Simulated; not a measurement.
# ScV2O8K3, PBE +U: a self-consistent calculation at fixed positions

Program: an electronic-structure code (development build), plane waves with its own PAW datasets. The cell matches entry 4331324 of the Crystallography Open Database, at 1.026 times its volume per atom.

## Input

Lengths are in Å, energies in eV and positions fractional. Keys for the starting density, mixing and convergence are left out.

```yaml
crystal:
  lattice:
    - [5.81381136, 0.0, 0.0]
    - [-2.90690568, 5.03491113, 0.0]
    - [0.0, 0.0, 7.53945564]
  atoms:
    - { symbol: Sc, position: [0.0, 0.0, 0.5] }
    - { symbol: V, position: [0.6667, 0.3333, 0.74601] }
    - { symbol: V, position: [0.3333, 0.6667, 0.25399] }
    - { symbol: O, position: [0.6667, 0.3333, 0.965] }
    - { symbol: O, position: [0.3333, 0.6667, 0.035] }
    - { symbol: O, position: [0.3402, 0.17011, 0.6665] }
    - { symbol: O, position: [0.82989, 0.17009, 0.6665] }
    - { symbol: O, position: [0.82991, 0.6598, 0.6665] }
    - { symbol: O, position: [0.17011, 0.3402, 0.3335] }
    - { symbol: O, position: [0.17009, 0.82989, 0.3335] }
    - { symbol: O, position: [0.6598, 0.82991, 0.3335] }
    - { symbol: K, position: [0.6667, 0.3333, 0.31028] }
    - { symbol: K, position: [0.3333, 0.6667, 0.68972] }
    - { symbol: K, position: [0.0, 0.0, 0.0] }
kpoints:
  mp_grid: { grid: [4, 4, 3], shift: [0.0, 0.0, 0.5] }
magnetization:
  spin_polarized: true
scf:
  occupations: { method: fermi_dirac, width: 0.0214 }
hamiltonian:
  pseudopotentials: { kind: paw }
  xc: pbe
  hubbard:
    projectors: all-electron-ortho-atomic
    sites: [{ species: V, l: d, u_eff: 2.44 }]
basis:
  ecutwfc: 420
```

## Result

- Free energy: -17124.3204 eV per cell, -1223.1657 eV per atom (its zero depends on the PAW datasets)
- Energy extrapolated to zero smearing: -17124.3204 eV per cell
- Valence electrons: 112
- k-points at the start of the run: 17
- Spin: collinear, with every site's spin moment under 0.01 μB

Electrons near each atom are the smooth valence density's integral over a sphere (radii in Å: Sc 1.40, V 1.40, O 0.95, K 1.40). The spheres may overlap, only waves up to 11 Å⁻¹ are summed, and the values aren't ionic charges.

| Atom | Electrons |
|---|---|
| Sc 1 | 9.87 |
| V 2 | 14.68 |
| V 3 | 14.68 |
| O 4 | 5.70 |
| O 5 | 5.70 |
| O 6 | 5.72 |
| O 7 | 5.72 |
| O 8 | 5.72 |
| O 9 | 5.72 |
| O 10 | 5.72 |
| O 11 | 5.72 |
| K 12 | 7.87 |
| K 13 | 7.87 |
| K 14 | 7.80 |

Long-wave Fourier components of the smooth valence density, as its integral over the cell times exp(-iG·r), in electrons:

| h k l | d, Å | Re | Im |
|---|---|---|---|
| 0 0 1 | 7.540 | -14.4 | 0.00 |
| 0 1 0 | 5.035 | -2.88 | 0.00 |
| 1 0 0 | 5.035 | -2.88 | 0.00 |
| 1 -1 0 | 5.035 | -2.91 | 0.00 |
| 0 1 1 | 4.187 | 10.8 | 0.00 |
| 0 1 -1 | 4.187 | -23.2 | 0.00 |
| 1 0 1 | 4.187 | -23.2 | 0.00 |
| 1 0 -1 | 4.187 | 10.8 | 0.00 |
| 1 -1 1 | 4.187 | 10.8 | 0.00 |
| 1 -1 -1 | 4.187 | -23.2 | 0.00 |
| 0 0 2 | 3.770 | -20.0 | 0.00 |
| 0 1 2 | 3.018 | 18.7 | 0.00 |
| 0 1 -2 | 3.018 | 15.6 | 0.00 |
| 1 0 2 | 3.018 | 15.6 | 0.00 |

This state isn't known to be the ground state.
